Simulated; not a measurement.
# BaThO3, a composed functional: a self-consistent calculation at fixed positions

Program: an electronic-structure code (development build), plane waves with its own PAW datasets. The cell matches entry 1010407 of the Crystallography Open Database, at 1.002 times its volume per atom.

## Input

Lengths are in Å, energies in eV and positions fractional. Keys for the starting density, mixing and convergence are left out.

```yaml
crystal:
  lattice:
    - [4.48256909, 0.0, 0.0]
    - [0.0, 4.48256909, 0.0]
    - [0.0, 0.0, 4.48256909]
  atoms:
    - { symbol: Ba, position: [0.0, 0.0, 0.0] }
    - { symbol: Th, position: [0.5, 0.5, 0.5] }
    - { symbol: O, position: [0.5, 0.5, 0.0] }
    - { symbol: O, position: [0.0, 0.5, 0.5] }
    - { symbol: O, position: [0.5, 0.0, 0.5] }
kpoints:
  mp_grid: { grid: [4, 4, 4], shift: [0.5, 0.5, 0.5] }
magnetization:
  spin_polarized: false
scf:
  occupations: { method: fermi_dirac }
  lower_state_search: "off"
hamiltonian:
  pseudopotentials: { kind: paw }
  xc: { exchange: { b88: 0.46, rpw86: 0.54 }, correlation: vwn5 }
basis:
  ecutwfc: 420
```

## Result

- Free energy: -21218.5130 eV per cell, -4243.7026 eV per atom (its zero depends on the PAW datasets)
- Energy extrapolated to zero smearing: -21218.5130 eV per cell
- Valence electrons: 40
- k-points at the start of the run: 4
- Spin: not polarised

Electrons near each atom are the smooth valence density's integral over a sphere (radii in Å: Ba 1.40, Th 1.40, O 0.95). The spheres may overlap, only waves up to 11 Å⁻¹ are summed, and the values aren't ionic charges.

| Atom | Electrons |
|---|---|
| Ba 1 | 7.30 |
| Th 2 | 8.97 |
| O 3 | 5.77 |
| O 4 | 5.77 |
| O 5 | 5.77 |

Long-wave Fourier components of the smooth valence density, as the integral over the cell of the density times exp(-iG·r), in electrons:

| h k l | d, Å | Re | Im |
|---|---|---|---|
| 0 0 1 | 4.483 | -6.68 | 0.00 |
| 0 1 0 | 4.483 | -6.68 | 0.00 |
| 1 0 0 | 4.483 | -6.68 | 0.00 |
| 0 1 1 | 3.170 | 3.40 | 0.00 |
| 0 1 -1 | 3.170 | 3.40 | 0.00 |
| 1 0 1 | 3.170 | 3.40 | 0.00 |
| 1 0 -1 | 3.170 | 3.40 | 0.00 |
| 1 1 0 | 3.170 | 3.40 | 0.00 |
| 1 -1 0 | 3.170 | 3.40 | 0.00 |
| 1 1 1 | 2.588 | 12.1 | 0.00 |
| 1 1 -1 | 2.588 | 12.1 | 0.00 |
| 1 -1 1 | 2.588 | 12.1 | 0.00 |
| 1 -1 -1 | 2.588 | 12.1 | 0.00 |
| 0 0 2 | 2.241 | 14.2 | 0.00 |

This state isn't known to be the ground state.
